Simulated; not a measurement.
# CuO2Ca2Br2, r2SCAN +U: a self-consistent calculation at fixed positions

Program: an electronic-structure code (development build), plane waves with its own PAW datasets. The cell is strained, with displaced atoms. It was generated, and needn't be a real material.

## Input

Lengths are in Å, energies in eV and positions fractional. Keys for the starting density, mixing and convergence are left out.

```yaml
crystal:
  lattice:
    - [0.021363, 3.694259, -0.054355]
    - [4.01367, 0.021363, -0.140679]
    - [2.330894, 1.978894, -8.818464]
  atoms:
    - { symbol: Cu, position: [0.999367, 0.036881, 0.985631], spin: 1.0 }
    - { symbol: O, position: [0.529842, 0.98519, 0.991169] }
    - { symbol: O, position: [0.035296, 0.520383, 0.986425] }
    - { symbol: Ca, position: [0.419731, 0.38477, 0.183108] }
    - { symbol: Ca, position: [0.571143, 0.61109, 0.811767] }
    - { symbol: Br, position: [0.20109, 0.144987, 0.644749] }
    - { symbol: Br, position: [0.829617, 0.848436, 0.335105] }
kpoints:
  mp_grid: { grid: [5, 5, 2], shift: [0.5, 0.5, 0.0] }
magnetization:
  spin_polarized: true
scf:
  occupations: { method: fermi_dirac }
hamiltonian:
  pseudopotentials: { kind: paw }
  xc: r2scan
  hubbard:
    projectors: all-electron-ortho-atomic
    sites: [{ species: Cu, l: d, u_eff: 2.5 }]
basis:
  ecutwfc: 500
```

## Result

- Free energy: -17006.0946 eV per cell, -2429.4421 eV per atom (its zero depends on the PAW datasets)
- Energy extrapolated to zero smearing: -17006.0830 eV per cell
- Valence electrons: 65
- k-points at the start of the run: 26
- Spin: collinear
- Total spin moment of the cell: about 0.7 μB

Electrons near each atom are the smooth valence density's integral over a sphere (radii in Å: Cu 1.40, O 0.95, Ca 1.40, Br 1.40). The spheres may overlap, only waves up to 11 Å⁻¹ are summed, and the values aren't ionic charges. The spin moments are the program's own, from other spheres that don't overlap.

| Atom | Electrons | Spin moment, μB |
|---|---|---|
| Cu 1 | 19.44 | 0.48 |
| O 2 | 5.78 | 0.09 |
| O 3 | 5.72 | 0.10 |
| Ca 4 | 8.42 | 0.00 |
| Ca 5 | 8.53 | 0.00 |
| Br 6 | 6.16 | 0.00 |
| Br 7 | 6.17 | 0.00 |

Eigenvalues of the Hubbard occupation matrices (spin up; spin down):

- Cu 1 3d: 0.94 0.98 0.99 1.00 1.00; 0.50 0.97 0.99 1.00 1.00

Long-wave Fourier components of the smooth valence density, as its integral over the cell times exp(-iG·r), in electrons:

| h k l | d, Å | Re | Im |
|---|---|---|---|
| 0 0 1 | 8.702 | 29.9 | 2.16 |
| 0 0 2 | 4.351 | 13.6 | 3.69 |
| 0 1 1 | 3.966 | 6.34 | -1.39 |
| 0 1 0 | 3.845 | 10.4 | -2.52 |
| 1 0 1 | 3.633 | 9.77 | 0.84 |
| 1 0 0 | 3.592 | 7.10 | -0.73 |
| 0 1 2 | 3.411 | 8.74 | -1.03 |
| 0 1 -1 | 3.193 | 11.2 | -3.23 |
| 1 0 2 | 3.156 | 11.4 | 2.82 |
| 1 0 -1 | 3.076 | 9.33 | -0.56 |
| 0 0 3 | 2.901 | 17.3 | 6.18 |
| 1 1 1 | 2.728 | 20.4 | -0.10 |
| 0 1 3 | 2.724 | 26.9 | 2.41 |
| 1 -1 0 | 2.702 | 19.5 | 4.46 |

This state isn't known to be the ground state.
